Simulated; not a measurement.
# Si4Ir4La2, a composed functional: a self-consistent calculation at fixed positions

Program: an electronic-structure code (development build), plane waves with its own PAW datasets. The cell is strained, with displaced atoms. It was generated, and needn't be a real material.

## Input

Lengths are in Å, energies in eV and positions fractional. Keys for the starting density, mixing and convergence are left out.

```yaml
crystal:
  lattice:
    - [-2.133424, 2.053618, 5.249254]
    - [4.205088, 0.007927, -0.027839]
    - [0.015855, 8.233986, -0.001462]
  atoms:
    - { symbol: Si, position: [0.843446, 0.482286, 0.264087] }
    - { symbol: Si, position: [0.680576, 0.362559, 0.854526] }
    - { symbol: Si, position: [0.258961, 0.600147, 0.180832] }
    - { symbol: Si, position: [0.274913, 0.573753, 0.692046] }
    - { symbol: Ir, position: [0.502699, 0.215829, 0.635239] }
    - { symbol: Ir, position: [0.501458, 0.312992, 0.106592] }
    - { symbol: Ir, position: [0.534181, 0.766733, 0.87853] }
    - { symbol: Ir, position: [0.446014, 0.726259, 0.40501] }
    - { symbol: La, position: [0.98927, 0.006001, 0.017626] }
    - { symbol: La, position: [0.01943, 0.063677, 0.469893] }
kpoints:
  mp_grid: { grid: [4, 5, 3], shift: [0.0, 0.5, 0.5] }
magnetization:
  spin_polarized: false
scf:
  occupations: { method: cold, width: 0.0154 }
  lower_state_search: "off"
hamiltonian:
  pseudopotentials: { kind: paw }
  xc: { exchange: { rpw86: 0.49, pbe: 0.51 }, correlation: vwn5 }
basis:
  ecutwfc: 420
```

## Result

- Free energy: -63567.6536 eV per cell, -6356.7654 eV per atom (its zero depends on the PAW datasets)
- Energy extrapolated to zero smearing: -63567.6535 eV per cell
- Valence electrons: 106
- k-points at the start of the run: 31
- Spin: not polarised

Electrons near each atom are the smooth valence density's integral over a sphere (radii in Å: Si 1.40, Ir 1.40, La 1.40). The spheres may overlap, only waves up to 11 Å⁻¹ are summed, and the values aren't ionic charges.

| Atom | Electrons |
|---|---|
| Si 1 | 3.68 |
| Si 2 | 5.29 |
| Si 3 | 4.41 |
| Si 4 | 4.06 |
| Ir 5 | 16.14 |
| Ir 6 | 16.68 |
| Ir 7 | 16.50 |
| Ir 8 | 16.14 |
| La 9 | 8.39 |
| La 10 | 8.33 |

Long-wave Fourier components of the smooth valence density, as its integral over the cell times exp(-iG·r), in electrons:

| h k l | d, Å | Re | Im |
|---|---|---|---|
| 0 0 1 | 7.664 | 2.36 | 0.65 |
| 1 0 1 | 5.324 | -5.92 | -0.32 |
| 1 0 0 | 5.235 | -40.5 | -2.42 |
| 1 -1 0 | 3.920 | 8.65 | 3.38 |
| 0 1 0 | 3.884 | 1.95 | -1.18 |
| 0 0 2 | 3.832 | 12.2 | -0.08 |
| 1 0 2 | 3.831 | 1.44 | 0.84 |
| 1 0 -1 | 3.734 | 2.99 | 13.9 |
| 1 -1 1 | 3.688 | 8.13 | -7.24 |
| 0 1 1 | 3.684 | -1.96 | 4.86 |
| 1 -1 -1 | 3.321 | 7.08 | -0.44 |
| 0 1 -1 | 3.280 | -3.59 | -6.22 |
| 0 1 2 | 2.947 | -27.1 | 3.40 |
| 1 -1 2 | 2.936 | -25.8 | 2.81 |

This state isn't known to be the ground state.
